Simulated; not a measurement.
# WSb2, a composed functional: a self-consistent calculation at fixed positions

Program: an electronic-structure code (development build), plane waves with its own PAW datasets. The cell is a known structure type with other elements put in, at an estimated volume. It was generated, and needn't be a real material.

## Input

Lengths are in Å, energies in eV and positions fractional. Keys for the starting density, mixing and convergence are left out.

```yaml
crystal:
  lattice:
    - [0.0, 3.240468, 0.0]
    - [3.240468, 0.0, 0.0]
    - [1.620234, 1.620234, -6.256841]
  atoms:
    - { symbol: W, position: [0.0, 0.0, 0.0], spin: 1.0 }
    - { symbol: Sb, position: [0.363, 0.363, 0.274], spin: 0.0 }
    - { symbol: Sb, position: [0.637, 0.637, 0.726], spin: 0.0 }
kpoints:
  mp_grid: { grid: [4, 4, 2], shift: [0, 0, 0] }
magnetization:
  spin_polarized: true
scf:
  occupations: { method: fermi_dirac, width: 0.0924 }
hamiltonian:
  pseudopotentials: { kind: paw }
  xc: { preset: r2scan0, exx: 0.131 }
basis:
  ecutwfc: 500
```

## Result

The hybrid ran on the mesh above. Its free energy and density were then corrected to a 6×6×3 mesh, by adding the change that an r2SCAN run showed between the two meshes.

- Free energy: -23391.6806 eV per cell, -7797.2269 eV per atom (its zero depends on the PAW datasets)
- Valence electrons: 44
- k-points at the start of the run: 14
- Spin: collinear
- Total spin moment of the cell: about 0.0 μB

Electrons near each atom are the smooth valence density's integral over a sphere (radii in Å: W 1.40, Sb 1.40). The spheres may overlap, only waves up to 11 Å⁻¹ are summed, and the values aren't ionic charges. The spin moments are the program's own, from other spheres that don't overlap.

| Atom | Electrons | Spin moment, μB |
|---|---|---|
| W 1 | 12.42 | 0.25 |
| Sb 2 | 13.18 | 0.02 |
| Sb 3 | 13.18 | 0.02 |

Long-wave Fourier components of the smooth valence density, as its integral over the cell times exp(-iG·r), in electrons:

| h k l | d, Å | Re | Im |
|---|---|---|---|
| 0 0 1 | 6.257 | 8.01 | 0.00 |
| 0 1 0 | 3.137 | -4.26 | 0.00 |
| 0 1 1 | 3.137 | -4.26 | 0.00 |
| 1 0 0 | 3.137 | -4.26 | 0.00 |
| 1 0 1 | 3.137 | -4.26 | 0.00 |
| 0 0 2 | 3.128 | -9.72 | 0.00 |
| 0 1 2 | 2.559 | 18.9 | 0.00 |
| 0 1 -1 | 2.559 | 18.9 | 0.00 |
| 1 0 2 | 2.559 | 18.9 | 0.00 |
| 1 0 -1 | 2.559 | 18.9 | 0.00 |
| 1 1 1 | 2.291 | 18.8 | 0.00 |
| 1 -1 0 | 2.291 | 18.7 | 0.00 |
| 1 1 0 | 2.152 | 2.44 | 0.00 |
| 1 1 2 | 2.152 | 2.44 | 0.00 |

This state isn't known to be the ground state.
